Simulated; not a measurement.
# Ca10B6, PBE: a self-consistent calculation at fixed positions

Program: an electronic-structure code (development build), plane waves with its own PAW datasets. The cell is a known structure type with other elements put in, then strained and with its atoms displaced. It was generated, and needn't be a real material.

## Input

Lengths are in Å, energies in eV and positions fractional. Keys for the starting density, mixing and convergence are left out.

```yaml
crystal:
  lattice:
    - [-0.002163, 7.080196, -0.200073]
    - [7.058973, -0.002163, -0.115179]
    - [3.64009, 3.733021, -7.020634]
  atoms:
    - { symbol: Ca, position: [0.820734, 0.335847, 0.723252] }
    - { symbol: Ca, position: [0.290319, 0.421906, 0.740105] }
    - { symbol: Ca, position: [0.525177, 0.965808, 0.667494] }
    - { symbol: Ca, position: [0.995192, 0.793122, 0.712506] }
    - { symbol: Ca, position: [0.656501, 0.554093, 0.280428] }
    - { symbol: Ca, position: [0.178797, 0.693738, 0.291857] }
    - { symbol: Ca, position: [0.007174, 0.184311, 0.290006] }
    - { symbol: Ca, position: [0.525203, 0.997662, 0.312197] }
    - { symbol: B, position: [0.891865, 0.400297, 0.993187] }
    - { symbol: B, position: [0.421362, 0.125808, 0.00059] }
    - { symbol: B, position: [0.147767, 0.609896, 0.001015] }
    - { symbol: B, position: [0.61624, 0.900425, 0.995958] }
    - { symbol: B, position: [0.266579, 0.213794, 0.500461] }
    - { symbol: B, position: [0.753425, 0.740511, 0.500156] }
    - { symbol: Ca, position: [0.985414, 0.044199, 0.986453] }
    - { symbol: Ca, position: [0.47509, 0.48333, 0.045739] }
kpoints:
  mp_grid: { grid: [3, 3, 3], shift: [0.0, 0.0, 0.0] }
magnetization:
  spin_polarized: false
scf:
  occupations: { method: gaussian, width: 0.0568 }
  lower_state_search: "off"
hamiltonian:
  pseudopotentials: { kind: paw }
  xc: pbe
basis:
  ecutwfc: 420
```

## Result

- Free energy: -19096.0279 eV per cell, -1193.5017 eV per atom (its zero depends on the PAW datasets)
- Energy extrapolated to zero smearing: -19096.0179 eV per cell
- Valence electrons: 118
- k-points at the start of the run: 14
- Spin: not polarised

Electrons near each atom are the smooth valence density's integral over a sphere (radii in Å: Ca 1.40, B 1.15). The spheres may overlap, only waves up to 11 Å⁻¹ are summed, and the values aren't ionic charges.

| Atom | Electrons |
|---|---|
| Ca 1 | 8.55 |
| Ca 2 | 8.56 |
| Ca 3 | 8.49 |
| Ca 4 | 8.50 |
| Ca 5 | 8.50 |
| Ca 6 | 8.50 |
| Ca 7 | 8.51 |
| Ca 8 | 8.55 |
| B 9 | 2.46 |
| B 10 | 2.40 |
| B 11 | 2.33 |
| B 12 | 2.44 |
| B 13 | 2.28 |
| B 14 | 2.33 |
| Ca 15 | 8.60 |
| Ca 16 | 8.58 |

Long-wave Fourier components of the smooth valence density, as its integral over the cell times exp(-iG·r), in electrons:

| h k l | d, Å | Re | Im |
|---|---|---|---|
| 0 0 1 | 6.852 | 4.68 | -1.68 |
| 1 0 1 | 6.434 | 1.79 | 4.53 |
| 0 1 1 | 6.358 | -1.19 | -5.29 |
| 0 1 0 | 6.192 | -0.43 | -1.49 |
| 1 0 0 | 6.144 | -0.10 | 0.94 |
| 1 -1 0 | 5.000 | 0.74 | 6.00 |
| 1 1 1 | 4.990 | 2.56 | -4.40 |
| 1 1 2 | 4.160 | 6.04 | 1.55 |
| 1 -1 1 | 4.072 | 12.1 | 0.59 |
| 1 -1 -1 | 4.007 | 7.94 | 5.86 |
| 1 0 2 | 3.940 | -1.96 | 4.82 |
| 1 1 0 | 3.918 | 3.93 | 1.05 |
| 0 1 2 | 3.893 | 6.72 | 0.01 |
| 0 1 -1 | 3.779 | -8.24 | -4.53 |

This state isn't known to be the ground state.
